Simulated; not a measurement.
# H2Au2Ca2, PBE: a self-consistent calculation at fixed positions

Program: an electronic-structure code (development build), plane waves with its own PAW datasets. The cell is a known structure type with other elements put in, then strained and with its atoms displaced. It was generated, and needn't be a real material.

## Input

Lengths are in Å, energies in eV and positions fractional. Keys for the starting density, mixing and convergence are left out.

```yaml
crystal:
  lattice:
    - [3.925046, -0.003037, 0.007439]
    - [-1.965153, 3.400238, 9.0e-05]
    - [0.013791, 0.008154, 7.279707]
  atoms:
    - { symbol: H, position: [0.364683, 0.670926, 0.742896] }
    - { symbol: H, position: [0.653733, 0.335126, 0.240437] }
    - { symbol: Au, position: [0.334096, 0.646238, 0.246885] }
    - { symbol: Au, position: [0.665827, 0.309534, 0.732937] }
    - { symbol: Ca, position: [0.983234, 0.005351, 0.993509] }
    - { symbol: Ca, position: [0.006803, 0.999521, 0.502149] }
kpoints:
  mp_grid: { grid: [5, 5, 3], shift: [0.5, 0.0, 0.5] }
magnetization:
  spin_polarized: false
scf:
  occupations: { method: fermi_dirac, width: 0.072 }
  lower_state_search: "off"
hamiltonian:
  pseudopotentials: { kind: paw }
  xc: pbe
basis:
  ecutwfc: 420
```

## Result

- Free energy: -29965.4464 eV per cell, -4994.2411 eV per atom (its zero depends on the PAW datasets)
- Energy extrapolated to zero smearing: -29965.4349 eV per cell
- Valence electrons: 60
- k-points at the start of the run: 38
- Spin: not polarised

Electrons near each atom are the smooth valence density's integral over a sphere (radii in Å: H 0.66, Au 1.40, Ca 1.40). The spheres may overlap, only waves up to 11 Å⁻¹ are summed, and the values aren't ionic charges.

| Atom | Electrons |
|---|---|
| H 1 | 0.54 |
| H 2 | 0.53 |
| Au 3 | 17.94 |
| Au 4 | 17.97 |
| Ca 5 | 8.56 |
| Ca 6 | 8.63 |

Long-wave Fourier components of the smooth valence density, as its integral over the cell times exp(-iG·r), in electrons:

| h k l | d, Å | Re | Im |
|---|---|---|---|
| 0 0 1 | 7.280 | -1.53 | 0.38 |
| 0 0 2 | 3.640 | -15.4 | -3.25 |
| 1 -1 0 | 3.401 | -1.21 | 2.41 |
| 0 1 0 | 3.399 | -0.94 | -1.94 |
| 1 0 0 | 3.397 | -1.61 | 0.44 |
| 1 -1 1 | 3.084 | 19.8 | -0.25 |
| 1 0 1 | 3.083 | -19.2 | -0.13 |
| 0 1 1 | 3.082 | 19.8 | 4.38 |
| 1 -1 -1 | 3.079 | -18.5 | 4.70 |
| 0 1 -1 | 3.077 | -19.2 | -2.14 |
| 1 0 -1 | 3.073 | 20.1 | -0.69 |
| 1 0 2 | 2.489 | 21.0 | 1.99 |
| 1 -1 2 | 2.488 | 17.9 | 0.61 |
| 0 1 2 | 2.487 | 17.6 | 2.24 |

This state isn't known to be the ground state.
